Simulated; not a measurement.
# Sr6Ge4N4, r2SCAN: a self-consistent calculation at fixed positions

Program: an electronic-structure code (development build), plane waves with its own PAW datasets. The cell is disordered. It was generated, and needn't be a real material.

## Input

Lengths are in Å, energies in eV and positions fractional. Keys for the starting density, mixing and convergence are left out.

```yaml
crystal:
  lattice:
    - [7.053845, -0.267538, 1.364247]
    - [-0.405966, 6.346384, -0.346595]
    - [-1.439323, 0.296353, 6.905358]
  atoms:
    - { symbol: Sr, position: [0.294206, 0.402419, 0.648564] }
    - { symbol: Sr, position: [0.594004, 0.19869, 0.974001] }
    - { symbol: Sr, position: [0.830057, 0.780154, 0.001553] }
    - { symbol: Sr, position: [0.10397, 0.252496, 0.077706] }
    - { symbol: Sr, position: [0.280543, 0.776212, 0.044122] }
    - { symbol: Sr, position: [0.117292, 0.931195, 0.464525] }
    - { symbol: Ge, position: [0.447818, 0.458938, 0.269159] }
    - { symbol: Ge, position: [0.498435, 0.797811, 0.496648] }
    - { symbol: Ge, position: [0.721713, 0.278911, 0.377414] }
    - { symbol: Ge, position: [0.902536, 0.422734, 0.755575] }
    - { symbol: "N", position: [0.826357, 0.682795, 0.582396] }
    - { symbol: "N", position: [0.735826, 0.939269, 0.329041] }
    - { symbol: "N", position: [0.929573, 0.082615, 0.746895] }
    - { symbol: "N", position: [0.526333, 0.573602, 0.898138] }
kpoints:
  mp_grid: { grid: [3, 3, 3], shift: [0.5, 0.0, 0.5] }
magnetization:
  spin_polarized: false
scf:
  occupations: { method: fermi_dirac }
  lower_state_search: "off"
hamiltonian:
  pseudopotentials: { kind: paw }
  xc: r2scan
basis:
  ecutwfc: 500
```

## Result

- Free energy: -40075.0172 eV per cell, -2862.5012 eV per atom (its zero depends on the PAW datasets)
- Energy extrapolated to zero smearing: -40074.8835 eV per cell
- Valence electrons: 136
- k-points at the start of the run: 14
- Spin: not polarised

Electrons near each atom are the smooth valence density's integral over a sphere (radii in Å: Sr 1.40, Ge 1.40, N 1.02). The spheres may overlap, only waves up to 11 Å⁻¹ are summed, and the values aren't ionic charges.

| Atom | Electrons |
|---|---|
| Sr 1 | 8.15 |
| Sr 2 | 8.16 |
| Sr 3 | 8.14 |
| Sr 4 | 8.16 |
| Sr 5 | 8.18 |
| Sr 6 | 8.09 |
| Ge 7 | 13.06 |
| Ge 8 | 12.72 |
| Ge 9 | 12.76 |
| Ge 10 | 12.98 |
| N 11 | 4.41 |
| N 12 | 4.56 |
| N 13 | 4.53 |
| N 14 | 4.59 |

Long-wave Fourier components of the smooth valence density, as the integral over the cell of the density times exp(-iG·r), in electrons:

| h k l | d, Å | Re | Im |
|---|---|---|---|
| 1 0 0 | 7.145 | -9.51 | 12.8 |
| 0 0 1 | 7.059 | -7.02 | -3.42 |
| 0 1 0 | 6.330 | -14.0 | -4.82 |
| 1 0 -1 | 5.062 | 10.3 | -24.0 |
| 1 -1 0 | 5.020 | 2.94 | 9.61 |
| 1 0 1 | 4.982 | 4.20 | 15.5 |
| 0 1 -1 | 4.713 | -1.64 | 1.27 |
| 0 1 1 | 4.712 | -4.46 | -11.6 |
| 1 1 0 | 4.499 | 17.3 | -6.39 |
| 1 -1 -1 | 4.112 | 3.61 | 3.48 |
| 1 -1 1 | 4.070 | 1.90 | -11.2 |
| 1 1 -1 | 3.812 | -16.2 | 25.1 |
| 1 1 1 | 3.777 | 7.55 | -10.9 |
| 2 0 0 | 3.572 | 4.12 | 11.3 |

This state isn't known to be the ground state.
